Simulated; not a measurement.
# ZrTe4F2Cs2, r2SCAN: a self-consistent calculation at fixed positions

Program: an electronic-structure code (development build), plane waves with its own PAW datasets. The cell is a known structure type with other elements put in, at an estimated volume. It was generated, and needn't be a real material.

## Input

Lengths are in Å, energies in eV and positions fractional. Keys for the starting density, mixing and convergence are left out.

```yaml
crystal:
  lattice:
    - [6.443694, 0.0, 0.0]
    - [3.221847, -7.507081, 0.0]
    - [0.0, 0.0, -6.453595]
  atoms:
    - { symbol: Zr, position: [0.0, 0.0, 0.0] }
    - { symbol: Te, position: [0.13618, 0.21242, 0.24098] }
    - { symbol: Te, position: [0.86382, 0.78758, 0.24098] }
    - { symbol: Te, position: [0.3486, 0.78758, 0.75902] }
    - { symbol: Te, position: [0.6514, 0.21242, 0.75902] }
    - { symbol: F, position: [0.0, 0.0, 0.5] }
    - { symbol: F, position: [0.5, 0.0, 0.0] }
    - { symbol: Cs, position: [0.5, 0.5, 0.2603] }
    - { symbol: Cs, position: [0.0, 0.5, 0.7397] }
kpoints:
  mp_grid: { grid: [3, 3, 3], shift: [0.0, 0.0, 0.0] }
magnetization:
  spin_polarized: false
scf:
  occupations: { method: fermi_dirac, width: 0.0783 }
  lower_state_search: "off"
hamiltonian:
  pseudopotentials: { kind: paw }
  xc: r2scan
basis:
  ecutwfc: 500
```

## Result

- Free energy: -45167.1254 eV per cell, -5018.5695 eV per atom (its zero depends on the PAW datasets)
- Energy extrapolated to zero smearing: -45166.9990 eV per cell
- Valence electrons: 108
- k-points at the start of the run: 8
- Spin: not polarised

Electrons near each atom are the smooth valence density's integral over a sphere (radii in Å: Zr 1.40, Te 1.40, F 0.96, Cs 1.40). The spheres may overlap, only waves up to 11 Å⁻¹ are summed, and the values aren't ionic charges.

| Atom | Electrons |
|---|---|
| Zr 1 | 10.00 |
| Te 2 | 14.06 |
| Te 3 | 14.06 |
| Te 4 | 14.06 |
| Te 5 | 14.06 |
| F 6 | 6.59 |
| F 7 | 6.59 |
| Cs 8 | 6.69 |
| Cs 9 | 6.69 |

Long-wave Fourier components of the smooth valence density, as its integral over the cell times exp(-iG·r), in electrons:

| h k l | d, Å | Re | Im |
|---|---|---|---|
| 0 1 0 | 7.507 | 23.1 | 0.00 |
| 0 0 1 | 6.454 | 12.2 | 0.00 |
| 1 0 0 | 5.921 | 11.6 | 0.00 |
| 1 1 0 | 5.921 | 11.6 | 0.00 |
| 0 1 1 | 4.894 | 10.0 | 0.00 |
| 0 1 -1 | 4.894 | 10.0 | 0.00 |
| 1 0 1 | 4.363 | -4.26 | -19.8 |
| 1 0 -1 | 4.363 | -4.26 | 19.8 |
| 1 1 1 | 4.363 | -4.26 | 19.8 |
| 1 1 -1 | 4.363 | -4.26 | -19.8 |
| 1 2 0 | 3.953 | 6.52 | 0.00 |
| 1 -1 0 | 3.953 | 6.52 | 0.00 |
| 0 2 0 | 3.753 | -11.6 | 0.00 |
| 1 2 1 | 3.371 | -5.17 | 44.7 |

This state isn't known to be the ground state.
